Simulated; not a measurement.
# H8Rh2Mg4, a composed functional: a self-consistent calculation at fixed positions

Program: an electronic-structure code (development build), plane waves with its own PAW datasets. The cell is a slab in vacuum. It was generated, and needn't be a real material.

## Input

Lengths are in Å, energies in eV and positions fractional. Keys for the starting density, mixing and convergence are left out.

```yaml
crystal:
  lattice:
    - [4.67329, 0.0, 0.0]
    - [0.107633, -5.286837, 0.0]
    - [0.0, 0.0, 20.72125679]
  atoms:
    - { symbol: H, position: [0.533033, 0.747433, 0.43605868] }
    - { symbol: H, position: [0.014702, 0.392694, 0.57015634] }
    - { symbol: H, position: [0.479258, 0.446355, 0.56947689] }
    - { symbol: H, position: [0.983723, 0.782115, 0.42647063] }
    - { symbol: Rh, position: [0.767561, 0.919155, 0.46772183] }
    - { symbol: Rh, position: [0.240617, 0.226372, 0.53222038] }
    - { symbol: H, position: [0.766481, 0.165319, 0.41020678] }
    - { symbol: H, position: [0.234066, 0.03796, 0.58054567] }
    - { symbol: H, position: [0.239896, 0.42425, 0.46559992] }
    - { symbol: H, position: [0.76137, 0.757964, 0.52762511] }
    - { symbol: Mg, position: [0.761919, 0.46898, 0.47331909] }
    - { symbol: Mg, position: [0.253131, 0.739236, 0.51017262] }
    - { symbol: Mg, position: [0.25827, 0.081231, 0.41151492] }
    - { symbol: Mg, position: [0.734557, 0.095508, 0.58979322] }
kpoints:
  mp_grid: { grid: [4, 4, 1], shift: [0.5, 0.0, 0.0] }
magnetization:
  spin_polarized: false
scf:
  occupations: { method: fermi_dirac, width: 0.085 }
  lower_state_search: "off"
hamiltonian:
  pseudopotentials: { kind: paw }
  xc: { exchange: pbe, correlation: lda }
efield:
  axis: 3
  dipole_correction: true
basis:
  ecutwfc: 420
```

## Result

- Free energy: -20783.2727 eV per cell, -1484.5195 eV per atom (its zero depends on the PAW datasets)
- Energy extrapolated to zero smearing: -20783.2157 eV per cell
- Valence electrons: 82
- k-points at the start of the run: 8
- Spin: not polarised

Electrons near each atom are the smooth valence density's integral over a sphere (radii in Å: H 0.66, Rh 1.40, Mg 1.40). The spheres may overlap, only waves up to 11 Å⁻¹ are summed, and the values aren't ionic charges.

| Atom | Electrons |
|---|---|
| H 1 | 0.78 |
| H 2 | 0.75 |
| H 3 | 0.66 |
| H 4 | 0.81 |
| Rh 5 | 17.15 |
| Rh 6 | 17.00 |
| H 7 | 0.69 |
| H 8 | 0.88 |
| H 9 | 0.74 |
| H 10 | 0.83 |
| Mg 11 | 9.23 |
| Mg 12 | 9.28 |
| Mg 13 | 8.97 |
| Mg 14 | 8.92 |

Long-wave Fourier components of the smooth valence density, as its integral over the cell times exp(-iG·r), in electrons:

| h k l | d, Å | Re | Im |
|---|---|---|---|
| 0 0 1 | 20.721 | -76.6 | -1.03 |
| 0 0 2 | 10.361 | 62.1 | 1.96 |
| 0 0 3 | 6.907 | -43.0 | -2.74 |
| 0 1 0 | 5.287 | 19.6 | -8.99 |
| 0 0 4 | 5.180 | 24.2 | 3.32 |
| 0 1 1 | 5.123 | -12.6 | 6.03 |
| 0 1 -1 | 5.123 | -21.5 | 8.67 |
| 0 1 2 | 4.709 | 2.02 | -0.62 |
| 0 1 -2 | 4.709 | 18.5 | -5.37 |
| 1 0 0 | 4.672 | 1.90 | -0.09 |
| 1 0 1 | 4.558 | -2.37 | -0.30 |
| 1 0 -1 | 4.558 | -1.56 | 0.76 |
| 1 0 2 | 4.259 | 1.04 | 0.30 |
| 1 0 -2 | 4.259 | 3.17 | -1.55 |

This state isn't known to be the ground state.
